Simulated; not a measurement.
# Yb2P2O8, PBE: a self-consistent calculation at fixed positions

Program: an electronic-structure code (development build), plane waves with its own PAW datasets. The cell is a known structure type with other elements put in, at an estimated volume. It was generated, and needn't be a real material.

## Input

Lengths are in Å, energies in eV and positions fractional. Keys for the starting density, mixing and convergence are left out.

```yaml
crystal:
  lattice:
    - [-3.402042, 3.402042, 2.974988]
    - [3.402042, -3.402042, 2.974988]
    - [3.402042, 3.402042, -2.974988]
  atoms:
    - { symbol: Yb, position: [0.875, 0.125, 0.75] }
    - { symbol: Yb, position: [0.125, 0.875, 0.25] }
    - { symbol: P, position: [0.625, 0.375, 0.25] }
    - { symbol: P, position: [0.375, 0.625, 0.75] }
    - { symbol: O, position: [0.2922, 0.2162, 0.076] }
    - { symbol: O, position: [0.2162, 0.6402, 0.924] }
    - { symbol: O, position: [0.6402, 0.2162, 0.424] }
    - { symbol: O, position: [0.2162, 0.2922, 0.576] }
    - { symbol: O, position: [0.7078, 0.7838, 0.924] }
    - { symbol: O, position: [0.7838, 0.7078, 0.424] }
    - { symbol: O, position: [0.3598, 0.7838, 0.576] }
    - { symbol: O, position: [0.7838, 0.3598, 0.076] }
kpoints:
  mp_grid: { grid: [4, 4, 4], shift: [0.0, 0.0, 0.0] }
magnetization:
  spin_polarized: false
scf:
  occupations: { method: fermi_dirac }
  lower_state_search: "off"
hamiltonian:
  pseudopotentials: { kind: paw }
  xc: pbe
total_charge: -2
basis:
  ecutwfc: 420
```

## Result

- Free energy: -33631.0438 eV per cell, -2802.5870 eV per atom (its zero depends on the PAW datasets)
- Energy extrapolated to zero smearing: -33631.0405 eV per cell
- Valence electrons: 108
- k-points at the start of the run: 13
- Spin: not polarised

Electrons near each atom are the smooth valence density's integral over a sphere (radii in Å: Yb 1.40, P 1.39, O 0.95). The spheres may overlap, only waves up to 11 Å⁻¹ are summed, and the values aren't ionic charges.

| Atom | Electrons |
|---|---|
| Yb 1 | 22.57 |
| Yb 2 | 22.57 |
| P 3 | 10.53 |
| P 4 | 10.53 |
| O 5 | 6.01 |
| O 6 | 6.01 |
| O 7 | 6.01 |
| O 8 | 6.01 |
| O 9 | 6.01 |
| O 10 | 6.01 |
| O 11 | 6.01 |
| O 12 | 6.01 |

Long-wave Fourier components of the smooth valence density, as its integral over the cell times exp(-iG·r), in electrons:

| h k l | d, Å | Re | Im |
|---|---|---|---|
| 0 1 -1 | 4.479 | -18.9 | 0.00 |
| 0 1 0 | 4.479 | 18.9 | 0.00 |
| 1 0 0 | 4.479 | 18.9 | 0.00 |
| 1 0 -1 | 4.479 | 18.9 | 0.00 |
| 1 -1 1 | 3.402 | -47.7 | 0.00 |
| 1 -1 -1 | 3.402 | 47.7 | 0.00 |
| 0 1 -2 | 2.709 | -10.7 | 0.00 |
| 1 0 1 | 2.709 | -10.7 | 0.00 |
| 1 0 -2 | 2.709 | -10.7 | 0.00 |
| 0 1 1 | 2.709 | 10.7 | 0.00 |
| 1 -2 0 | 2.709 | -10.7 | 0.00 |
| 1 -2 1 | 2.709 | -10.7 | 0.00 |
| 2 -1 0 | 2.709 | -10.7 | 0.00 |
| 2 -1 -1 | 2.709 | 10.7 | 0.00 |

This state isn't known to be the ground state.
